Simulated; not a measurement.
# Ca2Ti2N4, a composed functional: a self-consistent calculation at fixed positions

Program: an electronic-structure code (development build), plane waves with its own PAW datasets. The cell matches entry 4002732 of the Crystallography Open Database, at 1.032 times its volume per atom.

## Input

Lengths are in Å, energies in eV and positions fractional. Keys for the starting density, mixing and convergence are left out.

```yaml
crystal:
  lattice:
    - [3.978052, 0.0, 0.0]
    - [0.0, 3.651238, 0.0]
    - [0.0, 0.0, 7.62171]
  atoms:
    - { symbol: Ca, position: [0.25, 0.75, 0.849] }
    - { symbol: Ca, position: [0.75, 0.25, 0.151] }
    - { symbol: Ti, position: [0.25, 0.75, 0.414] }
    - { symbol: Ti, position: [0.75, 0.25, 0.586] }
    - { symbol: "N", position: [0.25, 0.25, 0.5255] }
    - { symbol: "N", position: [0.75, 0.75, 0.4745] }
    - { symbol: "N", position: [0.25, 0.75, 0.1632] }
    - { symbol: "N", position: [0.75, 0.25, 0.8368] }
kpoints:
  mp_grid: { grid: [3, 3, 2], shift: [0, 0, 0] }
magnetization:
  spin_polarized: false
scf:
  occupations: { method: fermi_dirac }
hamiltonian:
  pseudopotentials: { kind: paw }
  xc: { exchange: pbesol, correlation: pbesol, exx: { coeff: 0.271 } }
basis:
  ecutwfc: 420
```

## Result

The hybrid ran on the mesh above. Its free energy and density were then corrected to a 5×5×3 mesh, by adding the change that a PBEsol run showed between the two meshes.

- Free energy: -10100.0168 eV per cell, -1262.5021 eV per atom (its zero depends on the PAW datasets)
- Valence electrons: 64
- k-points at the start of the run: 8
- Spin: not polarised

Electrons near each atom are the smooth valence density's integral over a sphere (radii in Å: Ca 1.40, Ti 1.40, N 1.02). The spheres may overlap, only waves up to 11 Å⁻¹ are summed, and the values aren't ionic charges.

| Atom | Electrons |
|---|---|
| Ca 1 | 8.44 |
| Ca 2 | 8.44 |
| Ti 3 | 11.80 |
| Ti 4 | 11.80 |
| N 5 | 5.04 |
| N 6 | 5.04 |
| N 7 | 4.80 |
| N 8 | 4.80 |

Long-wave Fourier components of the smooth valence density, as its integral over the cell times exp(-iG·r), in electrons:

| h k l | d, Å | Re | Im |
|---|---|---|---|
| 0 0 1 | 7.622 | -12.7 | 0.00 |
| 0 0 2 | 3.811 | 7.53 | 0.00 |
| 1 0 1 | 3.527 | -3.61 | 0.00 |
| 1 0 -1 | 3.527 | 3.61 | 0.00 |
| 0 1 1 | 3.293 | 5.87 | 0.00 |
| 0 1 -1 | 3.293 | -5.87 | 0.00 |
| 1 0 2 | 2.752 | 13.9 | 0.00 |
| 1 0 -2 | 2.752 | -13.9 | 0.00 |
| 1 1 0 | 2.690 | 23.2 | 0.00 |
| 1 -1 0 | 2.690 | -23.2 | 0.00 |
| 0 1 2 | 2.636 | -17.4 | 0.00 |
| 0 1 -2 | 2.636 | 17.4 | 0.00 |
| 0 0 3 | 2.541 | -20.0 | 0.00 |
| 1 1 1 | 2.537 | 3.93 | 0.00 |

This state isn't known to be the ground state.
